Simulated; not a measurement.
# Ag3Ca3P3, PBEsol: a self-consistent calculation at fixed positions

Program: an electronic-structure code (development build), plane waves with its own PAW datasets. The cell is a known structure type with other elements put in, at an estimated volume. It was generated, and needn't be a real material.

## Input

Lengths are in Å, energies in eV and positions fractional. Keys for the starting density, mixing and convergence are left out.

```yaml
crystal:
  lattice:
    - [7.018008, 0.0, 0.0]
    - [-3.509004, 6.077776, 0.0]
    - [0.0, 0.0, 4.159758]
  atoms:
    - { symbol: Ag, position: [0.2492, 0.0, 0.0] }
    - { symbol: Ag, position: [0.7508, 0.7508, 0.0] }
    - { symbol: Ag, position: [0.0, 0.2492, 0.0] }
    - { symbol: Ca, position: [0.5854, 0.0, 0.5] }
    - { symbol: Ca, position: [0.4146, 0.4146, 0.5] }
    - { symbol: Ca, position: [0.0, 0.5854, 0.5] }
    - { symbol: P, position: [0.3333, 0.6667, 0.0] }
    - { symbol: P, position: [0.6667, 0.3333, 0.0] }
    - { symbol: P, position: [0.0, 0.0, 0.5] }
kpoints:
  mp_grid: { grid: [3, 3, 4], shift: [0.0, 0.0, 0.5] }
magnetization:
  spin_polarized: false
scf:
  occupations: { method: fermi_dirac }
  lower_state_search: "off"
hamiltonian:
  pseudopotentials: { kind: paw }
  xc: pbesol
basis:
  ecutwfc: 420
```

## Result

- Free energy: -30175.3977 eV per cell, -3352.8220 eV per atom (its zero depends on the PAW datasets)
- Energy extrapolated to zero smearing: -30175.3972 eV per cell
- Valence electrons: 102
- k-points at the start of the run: 8
- Spin: not polarised

Electrons near each atom are the smooth valence density's integral over a sphere (radii in Å: Ag 1.40, Ca 1.40, P 1.39). The spheres may overlap, only waves up to 11 Å⁻¹ are summed, and the values aren't ionic charges.

| Atom | Electrons |
|---|---|
| Ag 1 | 18.12 |
| Ag 2 | 18.12 |
| Ag 3 | 18.12 |
| Ca 4 | 8.52 |
| Ca 5 | 8.52 |
| Ca 6 | 8.52 |
| P 7 | 4.50 |
| P 8 | 4.50 |
| P 9 | 4.48 |

Long-wave Fourier components of the smooth valence density, as its integral over the cell times exp(-iG·r), in electrons:

| h k l | d, Å | Re | Im |
|---|---|---|---|
| 0 1 0 | 6.078 | 11.2 | 0.00 |
| 1 0 0 | 6.078 | 11.2 | 0.00 |
| 1 -1 0 | 6.078 | 11.2 | 0.00 |
| 0 0 1 | 4.160 | 27.4 | 0.00 |
| 1 1 0 | 3.509 | -14.4 | -15.7 |
| 1 -2 0 | 3.509 | -14.4 | -15.7 |
| 2 -1 0 | 3.509 | -14.4 | 15.7 |
| 0 1 1 | 3.433 | 13.7 | 0.00 |
| 0 1 -1 | 3.433 | 13.7 | 0.00 |
| 1 0 1 | 3.433 | 13.7 | 0.00 |
| 1 0 -1 | 3.433 | 13.7 | 0.00 |
| 1 -1 1 | 3.433 | 13.7 | 0.00 |
| 1 -1 -1 | 3.433 | 13.7 | 0.00 |
| 0 2 0 | 3.039 | -1.76 | 0.00 |

This state isn't known to be the ground state.
